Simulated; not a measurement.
# Ca3NRe, a composed functional: a self-consistent calculation at fixed positions

Program: an electronic-structure code (development build), plane waves with its own PAW datasets. The cell is a known structure type with other elements put in, at an estimated volume. It was generated, and needn't be a real material.

## Input

Lengths are in Å, energies in eV and positions fractional. Keys for the starting density, mixing and convergence are left out.

```yaml
crystal:
  lattice:
    - [4.64427784, 0.0, 0.0]
    - [0.0, 4.64427784, 0.0]
    - [0.0, 0.0, 4.64427784]
  atoms:
    - { symbol: Ca, position: [0.0, 0.5, 0.5] }
    - { symbol: Ca, position: [0.5, 0.0, 0.5] }
    - { symbol: Ca, position: [0.5, 0.5, 0.0] }
    - { symbol: "N", position: [0.5, 0.5, 0.5] }
    - { symbol: Re, position: [0.0, 0.0, 0.0] }
kpoints:
  mp_grid: { grid: [4, 4, 4], shift: [0.5, 0.5, 0.5] }
magnetization:
  spin_polarized: false
scf:
  occupations: { method: fermi_dirac }
  lower_state_search: "off"
hamiltonian:
  pseudopotentials: { kind: paw }
  xc: { exchange: { rpw86: 0.48, rpbe: 0.52 }, correlation: lyp }
basis:
  ecutwfc: 420
```

## Result

- Free energy: -16771.3203 eV per cell, -3354.2641 eV per atom (its zero depends on the PAW datasets)
- Energy extrapolated to zero smearing: -16771.1776 eV per cell
- Valence electrons: 50
- k-points at the start of the run: 4
- Spin: not polarised

Electrons near each atom are the smooth valence density's integral over a sphere (radii in Å: Ca 1.40, N 1.02, Re 1.40). The spheres may overlap, only waves up to 11 Å⁻¹ are summed, and the values aren't ionic charges.

| Atom | Electrons |
|---|---|
| Ca 1 | 8.73 |
| Ca 2 | 8.73 |
| Ca 3 | 8.73 |
| N 4 | 4.88 |
| Re 5 | 13.42 |

Long-wave Fourier components of the smooth valence density, as its integral over the cell times exp(-iG·r), in electrons:

| h k l | d, Å | Re | Im |
|---|---|---|---|
| 0 0 1 | 4.644 | -0.48 | 0.00 |
| 0 1 0 | 4.644 | -0.48 | 0.00 |
| 1 0 0 | 4.644 | -0.48 | 0.00 |
| 0 1 1 | 3.284 | 6.84 | 0.00 |
| 0 1 -1 | 3.284 | 6.84 | 0.00 |
| 1 0 1 | 3.284 | 6.84 | 0.00 |
| 1 0 -1 | 3.284 | 6.84 | 0.00 |
| 1 1 0 | 3.284 | 6.84 | 0.00 |
| 1 -1 0 | 3.284 | 6.84 | 0.00 |
| 1 1 1 | 2.681 | 19.4 | 0.00 |
| 1 1 -1 | 2.681 | 19.4 | 0.00 |
| 1 -1 1 | 2.681 | 19.4 | 0.00 |
| 1 -1 -1 | 2.681 | 19.4 | 0.00 |
| 0 0 2 | 2.322 | 21.9 | 0.00 |

This state isn't known to be the ground state.
